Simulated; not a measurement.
# Pt5Ca, r2SCAN: a self-consistent calculation at fixed positions

Program: an electronic-structure code (development build), plane waves with its own PAW datasets. The cell is disordered. It was generated, and needn't be a real material.

## Input

Lengths are in Å, energies in eV and positions fractional. Keys for the starting density, mixing and convergence are left out.

```yaml
crystal:
  lattice:
    - [4.287296, -0.295349, 0.326408]
    - [1.100367, 4.666327, 0.125039]
    - [-0.278394, 0.143486, 5.17462]
  atoms:
    - { symbol: Pt, position: [0.117956, 0.968209, 0.605991] }
    - { symbol: Pt, position: [0.346041, 0.409919, 0.488359] }
    - { symbol: Pt, position: [0.601501, 0.088473, 0.869549] }
    - { symbol: Pt, position: [0.090278, 0.154183, 0.132805] }
    - { symbol: Pt, position: [0.32392, 0.5894, 0.943894] }
    - { symbol: Ca, position: [0.797069, 0.692581, 0.264256] }
kpoints:
  mp_grid: { grid: [4, 4, 4], shift: [0.0, 0.5, 0.5] }
magnetization:
  spin_polarized: false
scf:
  occupations: { method: fermi_dirac }
  lower_state_search: "off"
hamiltonian:
  pseudopotentials: { kind: paw }
  xc: r2scan
basis:
  ecutwfc: 500
```

## Result

- Free energy: -64505.6315 eV per cell, -10750.9386 eV per atom (its zero depends on the PAW datasets)
- Energy extrapolated to zero smearing: -64505.5329 eV per cell
- Valence electrons: 100
- k-points at the start of the run: 32
- Spin: not polarised

Electrons near each atom are the smooth valence density's integral over a sphere (radii in Å: Pt 1.40, Ca 1.40). The spheres may overlap, only waves up to 11 Å⁻¹ are summed, and the values aren't ionic charges.

| Atom | Electrons |
|---|---|
| Pt 1 | 17.23 |
| Pt 2 | 17.22 |
| Pt 3 | 17.26 |
| Pt 4 | 17.25 |
| Pt 5 | 17.23 |
| Ca 6 | 8.84 |

Long-wave Fourier components of the smooth valence density, as its integral over the cell times exp(-iG·r), in electrons:

| h k l | d, Å | Re | Im |
|---|---|---|---|
| 0 0 1 | 5.179 | 6.95 | 5.31 |
| 0 1 0 | 4.728 | 7.48 | -9.68 |
| 1 0 0 | 4.251 | -1.16 | -25.4 |
| 0 1 1 | 3.560 | 2.05 | 8.48 |
| 1 1 0 | 3.453 | 11.0 | 11.0 |
| 0 1 -1 | 3.428 | 4.20 | -10.1 |
| 1 0 1 | 3.309 | -1.32 | -5.89 |
| 1 0 -1 | 3.264 | -8.79 | 18.0 |
| 1 -1 0 | 2.933 | 18.5 | 7.81 |
| 1 1 1 | 2.926 | -14.1 | 9.47 |
| 1 1 -1 | 2.823 | 11.7 | -12.1 |
| 0 0 2 | 2.590 | 12.1 | -0.81 |
| 1 -1 -1 | 2.567 | -15.3 | 28.5 |
| 1 -1 1 | 2.537 | -13.4 | -0.36 |

This state isn't known to be the ground state.
